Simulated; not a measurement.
# In6Ag, a composed functional: a self-consistent calculation at fixed positions

Program: an electronic-structure code (development build), plane waves with its own PAW datasets. The cell is a crystal's, with a point defect. It was generated, and needn't be a real material.

## Input

Lengths are in Å, energies in eV and positions fractional. Keys for the starting density, mixing and convergence are left out.

```yaml
crystal:
  lattice:
    - [-0.014802, 6.007467, -0.004805]
    - [6.008689, -0.014802, -0.001674]
    - [2.998542, 3.000923, -5.729153]
  atoms:
    - { symbol: In, position: [0.404784, 0.384057, 0.751347] }
    - { symbol: In, position: [0.561385, 0.11109, 0.256147] }
    - { symbol: In, position: [0.834258, 0.826788, 0.776255] }
    - { symbol: In, position: [0.141058, 0.651591, 0.221257] }
    - { symbol: Ag, position: [0.767178, 0.256713, 0.478426] }
    - { symbol: In, position: [0.517793, 0.466688, 0.012427] }
    - { symbol: In, position: [0.193816, 0.779821, 0.519578] }
kpoints:
  mp_grid: { grid: [4, 4, 3], shift: [0.5, 0.5, 0.0] }
magnetization:
  spin_polarized: false
scf:
  occupations: { method: fermi_dirac }
  lower_state_search: "off"
hamiltonian:
  pseudopotentials: { kind: paw }
  xc: { exchange: slater, correlation: pbe }
basis:
  ecutwfc: 420
```

## Result

- Free energy: -39805.1251 eV per cell, -5686.4464 eV per atom (its zero depends on the PAW datasets)
- Energy extrapolated to zero smearing: -39805.0623 eV per cell
- Valence electrons: 97
- k-points at the start of the run: 24
- Spin: not polarised

Electrons near each atom are the smooth valence density's integral over a sphere (radii in Å: In 1.40, Ag 1.40). The spheres may overlap, only waves up to 11 Å⁻¹ are summed, and the values aren't ionic charges.

| Atom | Electrons |
|---|---|
| In 1 | 11.52 |
| In 2 | 11.87 |
| In 3 | 11.87 |
| In 4 | 11.48 |
| Ag 5 | 18.11 |
| In 6 | 12.23 |
| In 7 | 11.94 |

Long-wave Fourier components of the smooth valence density, as its integral over the cell times exp(-iG·r), in electrons:

| h k l | d, Å | Re | Im |
|---|---|---|---|
| 0 0 1 | 5.726 | -13.2 | -1.74 |
| 1 0 1 | 5.323 | -17.2 | -4.49 |
| 0 1 1 | 5.322 | -16.6 | 3.05 |
| 0 1 0 | 5.319 | -10.2 | -4.06 |
| 1 0 0 | 5.316 | -11.7 | 6.56 |
| 1 -1 0 | 4.259 | -14.0 | -12.3 |
| 1 1 1 | 4.238 | -15.2 | 2.03 |
| 1 -1 1 | 3.418 | 27.6 | 33.5 |
| 1 -1 -1 | 3.416 | 30.0 | -32.1 |
| 1 1 2 | 3.409 | 34.0 | -31.5 |
| 1 1 0 | 3.404 | 25.9 | 30.5 |
| 1 0 2 | 3.224 | -8.19 | 6.80 |
| 0 1 2 | 3.223 | -0.58 | -5.24 |
| 0 1 -1 | 3.221 | -6.07 | 9.03 |

This state isn't known to be the ground state.
